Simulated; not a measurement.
# Ta2O5, a composed functional: a self-consistent calculation at fixed positions

Program: an electronic-structure code (development build), plane waves with its own PAW datasets. The cell is strained, with displaced atoms. It was generated, and needn't be a real material.

## Input

Lengths are in Å, energies in eV and positions fractional. Keys for the starting density, mixing and convergence are left out.

```yaml
crystal:
  lattice:
    - [2.63290524, 2.37012702, 0.02329]
    - [2.63871783, -2.37659037, 0.00943175]
    - [1.80964081, -0.01866026, -5.60043895]
  atoms:
    - { symbol: Ta, position: [0.2399468, 0.22616602, 0.72169101] }
    - { symbol: Ta, position: [0.77022848, 0.76212061, 0.28219556] }
    - { symbol: O, position: [0.35722724, 0.04132683, 0.07505993] }
    - { symbol: O, position: [0.97168109, 0.64181235, 0.93917528] }
    - { symbol: O, position: [0.76630806, 0.41492409, 0.68387727] }
    - { symbol: O, position: [0.61040127, 0.21622448, 0.32368335] }
    - { symbol: O, position: [0.20064052, 0.7429192, 0.51856228] }
kpoints:
  mp_grid: { grid: [4, 4, 2], shift: [0, 0, 0] }
magnetization:
  spin_polarized: false
scf:
  occupations: { method: fermi_dirac, width: 0.0213 }
hamiltonian:
  pseudopotentials: { kind: paw }
  xc: { preset: r2scan0, exx: 0.319 }
basis:
  ecutwfc: 500
```

## Result

The hybrid ran on the mesh above. Its free energy and density were then corrected to a 5×5×3 mesh, by adding the change that an r2SCAN run showed between the two meshes.

- Free energy: -22719.1577 eV per cell, -3245.5940 eV per atom (its zero depends on the PAW datasets)
- Valence electrons: 56
- k-points at the start of the run: 20
- Spin: not polarised

Electrons near each atom are the smooth valence density's integral over a sphere (radii in Å: Ta 1.40, O 0.95). The spheres may overlap, only waves up to 11 Å⁻¹ are summed, and the values aren't ionic charges.

| Atom | Electrons |
|---|---|
| Ta 1 | 11.71 |
| Ta 2 | 11.82 |
| O 3 | 5.76 |
| O 4 | 5.76 |
| O 5 | 6.03 |
| O 6 | 6.08 |
| O 7 | 5.93 |

Long-wave Fourier components of the smooth valence density, as its integral over the cell times exp(-iG·r), in electrons:

| h k l | d, Å | Re | Im |
|---|---|---|---|
| 0 0 1 | 5.612 | -3.74 | 0.34 |
| 0 1 0 | 3.452 | -0.12 | 0.26 |
| 1 0 0 | 3.450 | 1.34 | 0.34 |
| 0 1 1 | 3.264 | 11.5 | -6.88 |
| 1 0 1 | 3.247 | 11.7 | 5.06 |
| 0 0 2 | 2.806 | -6.39 | -0.98 |
| 1 0 -1 | 2.705 | -6.93 | -7.27 |
| 0 1 -1 | 2.697 | -4.82 | 7.19 |
| 1 1 1 | 2.605 | -2.79 | -0.56 |
| 1 1 0 | 2.513 | -8.75 | 1.50 |
| 0 1 2 | 2.445 | -3.19 | 7.65 |
| 1 0 2 | 2.431 | -3.52 | -7.25 |
| 1 -1 0 | 2.373 | -2.89 | -13.8 |
| 1 1 2 | 2.237 | -3.21 | 1.66 |

This state isn't known to be the ground state.
